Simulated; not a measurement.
# F6CrHg, r2SCAN with spin-orbit coupling: a self-consistent calculation at fixed positions

Program: an electronic-structure code (development build), plane waves with its own PAW datasets. The cell is strained, with displaced atoms. It was generated, and needn't be a real material.

## Input

Lengths are in Å, energies in eV and positions fractional. Keys for the starting density, mixing and convergence are left out.

```yaml
crystal:
  lattice:
    - [5.085089, 0.047535, 0.024437]
    - [-2.501378, 4.474029, -0.098869]
    - [-0.004785, -3.091305, 5.030507]
  atoms:
    - { symbol: F, position: [0.268672, 0.895065, 0.789069] }
    - { symbol: F, position: [0.931446, 0.135495, 0.745086] }
    - { symbol: F, position: [0.541282, 0.515131, 0.752137] }
    - { symbol: F, position: [0.745322, 0.100285, 0.221538] }
    - { symbol: F, position: [0.045426, 0.761673, 0.222147] }
    - { symbol: F, position: [0.346756, 0.47071, 0.238969] }
    - { symbol: Cr, position: [0.971815, 0.947208, 0.959008], spin: 3, spin_axis: [-0.00081, -0.52356, 0.85199] }
    - { symbol: Hg, position: [0.526392, 0.989505, 0.500617] }
kpoints:
  mp_grid: { grid: [4, 5, 4], shift: [0.5, 0.5, 0.0] }
magnetization:
  noncollinear: true
  spin_orbit: true
scf:
  occupations: { method: gaussian, width: 0.0743 }
hamiltonian:
  pseudopotentials: { kind: paw_fr }
  xc: r2scan
basis:
  ecutwfc: 500
```

## Result

- Free energy: -22041.1487 eV per cell, -2755.1436 eV per atom (its zero depends on the PAW datasets)
- Energy extrapolated to zero smearing: -22041.1429 eV per cell
- Valence electrons: 76
- k-points at the start of the run: 80
- Spin: spinor wavefunctions
- Total spin moment of the cell: about (0.0, -1.1, 1.7) μB

Electrons near each atom are the smooth valence density's integral over a sphere (radii in Å: F 0.96, Cr 1.40, Hg 1.40). The spheres may overlap, only waves up to 11 Å⁻¹ are summed, and the values aren't ionic charges. The spin moments are the program's own, under a smooth weight round each atom that overlaps its neighbours', so an atom can show some of a neighbour's spin and they needn't add up to the total.

| Atom | Electrons | Spin moment (x, y, z), μB |
|---|---|---|
| F 1 | 6.71 | 0.00, -0.06, 0.10 |
| F 2 | 6.71 | 0.00, -0.03, 0.04 |
| F 3 | 6.64 | 0.00, 0.00, 0.01 |
| F 4 | 6.70 | 0.00, -0.02, 0.03 |
| F 5 | 6.61 | 0.00, 0.06, -0.10 |
| F 6 | 6.72 | 0.00, 0.00, -0.01 |
| Cr 7 | 13.31 | 0.00, -1.24, 2.01 |
| Hg 8 | 18.51 | 0.00, 0.09, -0.14 |

Long-wave Fourier components of the smooth valence density, as its integral over the cell times exp(-iG·r), in electrons:

| h k l | d, Å | Re | Im |
|---|---|---|---|
| 0 0 1 | 4.970 | -1.07 | 2.86 |
| 0 1 -1 | 4.349 | -4.83 | -2.26 |
| 1 0 0 | 4.262 | -3.33 | 1.77 |
| 1 -1 0 | 4.181 | -1.34 | 5.56 |
| 1 0 -1 | 3.846 | 23.9 | -1.09 |
| 1 -1 1 | 3.829 | 25.2 | 0.76 |
| 0 1 0 | 3.786 | 26.2 | 5.36 |
| 0 1 -2 | 2.924 | 21.0 | -1.93 |
| 1 0 1 | 2.846 | 20.9 | -2.01 |
| 1 -1 -1 | 2.804 | 15.8 | -10.7 |
| 1 1 -1 | 2.603 | -0.74 | -3.33 |
| 1 -2 1 | 2.561 | 10.5 | -3.86 |
| 2 -1 0 | 2.542 | 4.43 | -5.47 |
| 1 -1 2 | 2.498 | -3.43 | 1.43 |

This state isn't known to be the ground state.
